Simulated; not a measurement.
# Se8Pd4Ge2, a composed functional: a self-consistent calculation at fixed positions

Program: an electronic-structure code (development build), plane waves with its own PAW datasets. The cell is a known structure type with other elements put in, at an estimated volume. It was generated, and needn't be a real material.

## Input

Lengths are in Å, energies in eV and positions fractional. Keys for the starting density, mixing and convergence are left out.

```yaml
crystal:
  lattice:
    - [-9.73511026, 0.0, 0.0]
    - [0.0, -4.99014333, 3.50772521]
    - [0.0, 4.99014333, 3.50772521]
  atoms:
    - { symbol: Se, position: [0.4381, 0.1397, 0.5761] }
    - { symbol: Se, position: [0.5619, 0.5761, 0.1397] }
    - { symbol: Se, position: [0.0619, 0.1397, 0.5761] }
    - { symbol: Se, position: [0.9381, 0.5761, 0.1397] }
    - { symbol: Pd, position: [0.75, 0.3625, 0.7417] }
    - { symbol: Pd, position: [0.25, 0.7417, 0.3625] }
    - { symbol: Se, position: [0.75, 0.8363, 0.6957] }
    - { symbol: Se, position: [0.25, 0.6957, 0.8363] }
    - { symbol: Ge, position: [0.75, 0.7632, 0.3122] }
    - { symbol: Ge, position: [0.25, 0.3122, 0.7632] }
    - { symbol: Se, position: [0.75, 0.1121, 0.2645] }
    - { symbol: Se, position: [0.25, 0.2645, 0.1121] }
    - { symbol: Pd, position: [0.0, 0.0, 0.0] }
    - { symbol: Pd, position: [0.5, 0.0, 0.0] }
kpoints:
  mp_grid: { grid: [2, 3, 3], shift: [0.5, 0.0, 0.0] }
magnetization:
  spin_polarized: false
scf:
  occupations: { method: fermi_dirac }
  lower_state_search: "off"
hamiltonian:
  pseudopotentials: { kind: paw }
  xc: { exchange: { rpw86: 0.47, rpbe: 0.53 }, correlation: pbe }
basis:
  ecutwfc: 420
```

## Result

- Free energy: -80519.3544 eV per cell, -5751.3825 eV per atom (its zero depends on the PAW datasets)
- Energy extrapolated to zero smearing: -80519.1826 eV per cell
- Valence electrons: 228
- k-points at the start of the run: 4
- Spin: not polarised

Electrons near each atom are the smooth valence density's integral over a sphere (radii in Å: Se 1.40, Pd 1.40, Ge 1.40). The spheres may overlap, only waves up to 11 Å⁻¹ are summed, and the values aren't ionic charges.

| Atom | Electrons |
|---|---|
| Se 1 | 14.96 |
| Se 2 | 14.96 |
| Se 3 | 14.96 |
| Se 4 | 14.96 |
| Pd 5 | 16.85 |
| Pd 6 | 16.85 |
| Se 7 | 14.96 |
| Se 8 | 14.96 |
| Ge 9 | 13.70 |
| Ge 10 | 13.70 |
| Se 11 | 14.98 |
| Se 12 | 14.98 |
| Pd 13 | 16.86 |
| Pd 14 | 16.86 |

Long-wave Fourier components of the smooth valence density, as its integral over the cell times exp(-iG·r), in electrons:

| h k l | d, Å | Re | Im |
|---|---|---|---|
| 0 0 1 | 5.739 | 21.8 | -1.85 |
| 0 1 0 | 5.739 | 21.8 | -1.85 |
| 0 1 -1 | 4.990 | -31.5 | 0.00 |
| 1 0 1 | 4.944 | 12.4 | -3.82 |
| 1 0 -1 | 4.944 | -12.4 | -3.82 |
| 1 1 0 | 4.944 | -12.4 | 3.82 |
| 1 -1 0 | 4.944 | 12.4 | 3.82 |
| 2 0 0 | 4.868 | -39.0 | 0.00 |
| 1 1 -1 | 4.441 | -6.50 | 0.00 |
| 1 -1 1 | 4.441 | 6.50 | 0.00 |
| 2 0 1 | 3.712 | 24.5 | -11.2 |
| 2 0 -1 | 3.712 | 24.5 | 11.2 |
| 2 1 0 | 3.712 | 24.5 | -11.2 |
| 2 -1 0 | 3.712 | 24.5 | 11.2 |

This state isn't known to be the ground state.
